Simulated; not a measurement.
# Si2Os2Nd, a composed functional: a self-consistent calculation at fixed positions

Program: an electronic-structure code (development build), plane waves with its own PAW datasets. The cell is strained, with displaced atoms. It was generated, and needn't be a real material.

## Input

Lengths are in Å, energies in eV and positions fractional. Keys for the starting density, mixing and convergence are left out.

```yaml
crystal:
  lattice:
    - [0.002337, 4.231709, 0.017934]
    - [4.273466, 0.002337, 0.018535]
    - [2.115913, 2.095747, -4.987964]
  atoms:
    - { symbol: Si, position: [0.376559, 0.355685, 0.255275] }
    - { symbol: Si, position: [0.619404, 0.647342, 0.74326] }
    - { symbol: Os, position: [0.741692, 0.145828, 0.518297] }
    - { symbol: Os, position: [0.238375, 0.754086, 0.437548] }
    - { symbol: Nd, position: [0.992966, 0.018302, 0.956695] }
kpoints:
  mp_grid: { grid: [5, 5, 4], shift: [0.5, 0.5, 0.0] }
magnetization:
  spin_polarized: false
scf:
  occupations: { method: fermi_dirac }
  lower_state_search: "off"
hamiltonian:
  pseudopotentials: { kind: paw }
  xc: { exchange: pbe, correlation: pbe }
basis:
  ecutwfc: 420
```

## Result

- Free energy: -31371.2000 eV per cell, -6274.2400 eV per atom (its zero depends on the PAW datasets)
- Energy extrapolated to zero smearing: -31370.9305 eV per cell
- Valence electrons: 54
- k-points at the start of the run: 51
- Spin: not polarised

Electrons near each atom are the smooth valence density's integral over a sphere (radii in Å: Si 1.40, Os 1.40, Nd 1.40). The spheres may overlap, only waves up to 11 Å⁻¹ are summed, and the values aren't ionic charges.

| Atom | Electrons |
|---|---|
| Si 1 | 3.99 |
| Si 2 | 4.33 |
| Os 3 | 15.22 |
| Os 4 | 15.01 |
| Nd 5 | 11.53 |

Long-wave Fourier components of the smooth valence density, as its integral over the cell times exp(-iG·r), in electrons:

| h k l | d, Å | Re | Im |
|---|---|---|---|
| 0 0 1 | 5.006 | -15.1 | -0.69 |
| 0 1 0 | 3.943 | 13.7 | 1.41 |
| 0 1 1 | 3.918 | 3.86 | 0.53 |
| 1 0 0 | 3.910 | 6.06 | 0.39 |
| 1 0 1 | 3.886 | -0.20 | 1.44 |
| 1 1 1 | 3.008 | -7.25 | -7.79 |
| 1 -1 0 | 3.005 | -7.98 | 5.45 |
| 0 1 -1 | 2.641 | -2.51 | -3.73 |
| 1 0 -1 | 2.631 | 10.1 | -1.53 |
| 0 1 2 | 2.619 | 3.65 | 0.72 |
| 1 0 2 | 2.610 | 12.7 | 5.56 |
| 1 1 0 | 2.593 | 18.5 | 5.05 |
| 1 -1 1 | 2.577 | 16.8 | 0.66 |
| 1 -1 -1 | 2.576 | 19.3 | -6.39 |

This state isn't known to be the ground state.
